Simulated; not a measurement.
# Ni4Ga4, PBE: a self-consistent calculation at fixed positions

Program: an electronic-structure code (development build), plane waves with its own PAW datasets. The cell is a known structure type with other elements put in, at an estimated volume. It was generated, and needn't be a real material.

## Input

Lengths are in Å, energies in eV and positions fractional. Keys for the starting density, mixing and convergence are left out.

```yaml
crystal:
  lattice:
    - [5.884828, 0.0, 0.0]
    - [0.0, 5.449365, 0.0]
    - [0.0, 0.0, 3.471552]
  atoms:
    - { symbol: Ni, position: [0.19, 0.005, 0.25] }
    - { symbol: Ni, position: [0.81, 0.995, 0.75] }
    - { symbol: Ni, position: [0.69, 0.495, 0.75] }
    - { symbol: Ni, position: [0.31, 0.505, 0.25] }
    - { symbol: Ga, position: [0.583, 0.188, 0.25] }
    - { symbol: Ga, position: [0.417, 0.812, 0.75] }
    - { symbol: Ga, position: [0.083, 0.312, 0.75] }
    - { symbol: Ga, position: [0.917, 0.688, 0.25] }
kpoints:
  mp_grid: { grid: [3, 4, 5], shift: [0.5, 0.0, 0.0] }
magnetization:
  spin_polarized: false
scf:
  occupations: { method: fermi_dirac }
  lower_state_search: "off"
hamiltonian:
  pseudopotentials: { kind: paw }
  xc: pbe
basis:
  ecutwfc: 420
```

## Result

- Free energy: -38492.9983 eV per cell, -4811.6248 eV per atom (its zero depends on the PAW datasets)
- Energy extrapolated to zero smearing: -38492.9278 eV per cell
- Valence electrons: 124
- k-points at the start of the run: 18
- Spin: not polarised

Electrons near each atom are the smooth valence density's integral over a sphere (radii in Å: Ni 1.38, Ga 1.40). The spheres may overlap, only waves up to 11 Å⁻¹ are summed, and the values aren't ionic charges.

| Atom | Electrons |
|---|---|
| Ni 1 | 17.81 |
| Ni 2 | 17.81 |
| Ni 3 | 17.81 |
| Ni 4 | 17.81 |
| Ga 5 | 12.24 |
| Ga 6 | 12.24 |
| Ga 7 | 12.24 |
| Ga 8 | 12.24 |

Long-wave Fourier components of the smooth valence density, as the integral over the cell of the density times exp(-iG·r), in electrons:

| h k l | d, Å | Re | Im |
|---|---|---|---|
| 1 1 0 | 3.998 | 8.78 | 0.00 |
| 1 -1 0 | 3.998 | 8.78 | 0.00 |
| 1 0 1 | 2.990 | -32.5 | 0.00 |
| 1 0 -1 | 2.990 | 32.5 | 0.00 |
| 2 0 0 | 2.942 | -21.3 | 0.00 |
| 0 2 0 | 2.725 | 27.3 | 0.00 |
| 1 1 1 | 2.621 | 26.3 | 0.00 |
| 1 1 -1 | 2.621 | -26.3 | 0.00 |
| 1 -1 1 | 2.621 | -26.3 | 0.00 |
| 1 -1 -1 | 2.621 | 26.3 | 0.00 |
| 2 1 0 | 2.589 | -27.6 | 0.00 |
| 2 -1 0 | 2.589 | 27.6 | 0.00 |
| 1 2 0 | 2.473 | 8.51 | 0.00 |
| 1 -2 0 | 2.473 | -8.51 | 0.00 |

This state isn't known to be the ground state. Spin polarisation was switched off, and a magnetic state may lie much lower.
